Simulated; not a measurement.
# Ir8Sb24, r2SCAN: a self-consistent calculation at fixed positions

Program: an electronic-structure code (development build), plane waves with its own PAW datasets. The cell is disordered. It was generated, and needn't be a real material.

## Input

Lengths are in Å, energies in eV and positions fractional. Keys for the starting density, mixing and convergence are left out.

```yaml
crystal:
  lattice:
    - [9.593809, -0.293903, -0.213373]
    - [-1.361551, 10.013863, 0.57416]
    - [1.334999, -2.222104, 8.941173]
  atoms:
    - { symbol: Ir, position: [0.194204, 0.564346, 0.909841] }
    - { symbol: Ir, position: [0.327104, 0.416109, 0.281894] }
    - { symbol: Ir, position: [0.964671, 0.359803, 0.790774] }
    - { symbol: Ir, position: [0.484821, 0.90116, 0.319942] }
    - { symbol: Ir, position: [0.116858, 0.161181, 0.891096] }
    - { symbol: Ir, position: [0.740129, 0.186775, 0.206436] }
    - { symbol: Ir, position: [0.618774, 0.486266, 0.71338] }
    - { symbol: Ir, position: [0.485245, 0.74485, 0.73109] }
    - { symbol: Sb, position: [0.566164, 0.009746, 0.625724] }
    - { symbol: Sb, position: [0.64291, 0.845958, 0.001634] }
    - { symbol: Sb, position: [0.183822, 0.860223, 0.95829] }
    - { symbol: Sb, position: [0.387768, 0.352721, 0.958362] }
    - { symbol: Sb, position: [0.797617, 0.839649, 0.311026] }
    - { symbol: Sb, position: [0.20259, 0.120774, 0.183951] }
    - { symbol: Sb, position: [0.551644, 0.640742, 0.401765] }
    - { symbol: Sb, position: [0.152946, 0.626623, 0.461285] }
    - { symbol: Sb, position: [0.454192, 0.045836, 0.971063] }
    - { symbol: Sb, position: [0.4175, 0.642546, 0.113886] }
    - { symbol: Sb, position: [0.778579, 0.453141, 0.10894] }
    - { symbol: Sb, position: [0.118388, 0.896415, 0.66137] }
    - { symbol: Sb, position: [0.112447, 0.237525, 0.498407] }
    - { symbol: Sb, position: [0.665107, 0.251531, 0.851234] }
    - { symbol: Sb, position: [0.022665, 0.367415, 0.228048] }
    - { symbol: Sb, position: [0.880782, 0.027291, 0.59311] }
    - { symbol: Sb, position: [0.803589, 0.285782, 0.522991] }
    - { symbol: Sb, position: [0.456604, 0.196505, 0.354492] }
    - { symbol: Sb, position: [0.926717, 0.989666, 0.071746] }
    - { symbol: Sb, position: [0.895579, 0.690115, 0.973528] }
    - { symbol: Sb, position: [0.351778, 0.19573, 0.659833] }
    - { symbol: Sb, position: [0.837744, 0.55926, 0.424719] }
    - { symbol: Sb, position: [0.330231, 0.474526, 0.605423] }
    - { symbol: Sb, position: [0.807713, 0.762599, 0.705508] }
kpoints:
  mp_grid: { grid: [2, 2, 2], shift: [0.5, 0.5, 0.5] }
magnetization:
  spin_polarized: false
scf:
  occupations: { method: fermi_dirac, width: 0.0138 }
  lower_state_search: "off"
hamiltonian:
  pseudopotentials: { kind: paw }
  xc: r2scan
basis:
  ecutwfc: 500
```

## Result

- Free energy: -251544.8055 eV per cell, -7860.7752 eV per atom (its zero depends on the PAW datasets)
- Energy extrapolated to zero smearing: -251544.7996 eV per cell
- Valence electrons: 496
- k-points at the start of the run: 4
- Spin: not polarised

Electrons near each atom are the smooth valence density's integral over a sphere (radii in Å: Ir 1.40, Sb 1.40). The spheres may overlap, only waves up to 11 Å⁻¹ are summed, and the values aren't ionic charges.

| Atom | Electrons |
|---|---|
| Ir 1 | 15.57 |
| Ir 2 | 15.76 |
| Ir 3 | 15.57 |
| Ir 4 | 15.59 |
| Ir 5 | 15.63 |
| Ir 6 | 15.65 |
| Ir 7 | 15.58 |
| Ir 8 | 15.59 |
| Sb 9 | 13.01 |
| Sb 10 | 13.03 |
| Sb 11 | 13.04 |
| Sb 12 | 12.98 |
| Sb 13 | 12.99 |
| Sb 14 | 13.07 |
| Sb 15 | 12.97 |
| Sb 16 | 12.95 |
| Sb 17 | 13.02 |
| Sb 18 | 12.97 |
| Sb 19 | 13.00 |
| Sb 20 | 12.98 |
| Sb 21 | 13.04 |
| Sb 22 | 13.04 |
| Sb 23 | 12.94 |
| Sb 24 | 13.07 |
| Sb 25 | 12.97 |
| Sb 26 | 13.01 |
| Sb 27 | 13.11 |
| Sb 28 | 13.02 |
| Sb 29 | 13.08 |
| Sb 30 | 13.05 |
| Sb 31 | 12.98 |
| Sb 32 | 13.03 |

Long-wave Fourier components of the smooth valence density, as the integral over the cell of the density times exp(-iG·r), in electrons:

| h k l | d, Å | Re | Im |
|---|---|---|---|
| 0 1 0 | 9.812 | -9.23 | -24.0 |
| 1 0 0 | 9.421 | -15.9 | 4.73 |
| 0 0 1 | 9.074 | 6.83 | 15.9 |
| 0 1 -1 | 7.371 | 21.7 | 4.20 |
| 1 -1 0 | 7.345 | 21.6 | 26.8 |
| 1 0 1 | 6.886 | 15.2 | -6.32 |
| 1 -1 1 | 6.424 | 14.9 | -10.2 |
| 1 1 0 | 6.354 | -21.7 | -5.59 |
| 1 0 -1 | 6.234 | 3.02 | -17.0 |
| 0 1 1 | 6.125 | 5.84 | 8.73 |
| 1 1 -1 | 5.336 | 4.49 | -19.8 |
| 1 -1 -1 | 5.190 | -20.4 | -18.9 |
| 1 1 1 | 5.082 | 8.31 | 16.9 |
| 0 2 0 | 4.906 | -13.7 | 3.36 |

This state isn't known to be the ground state.
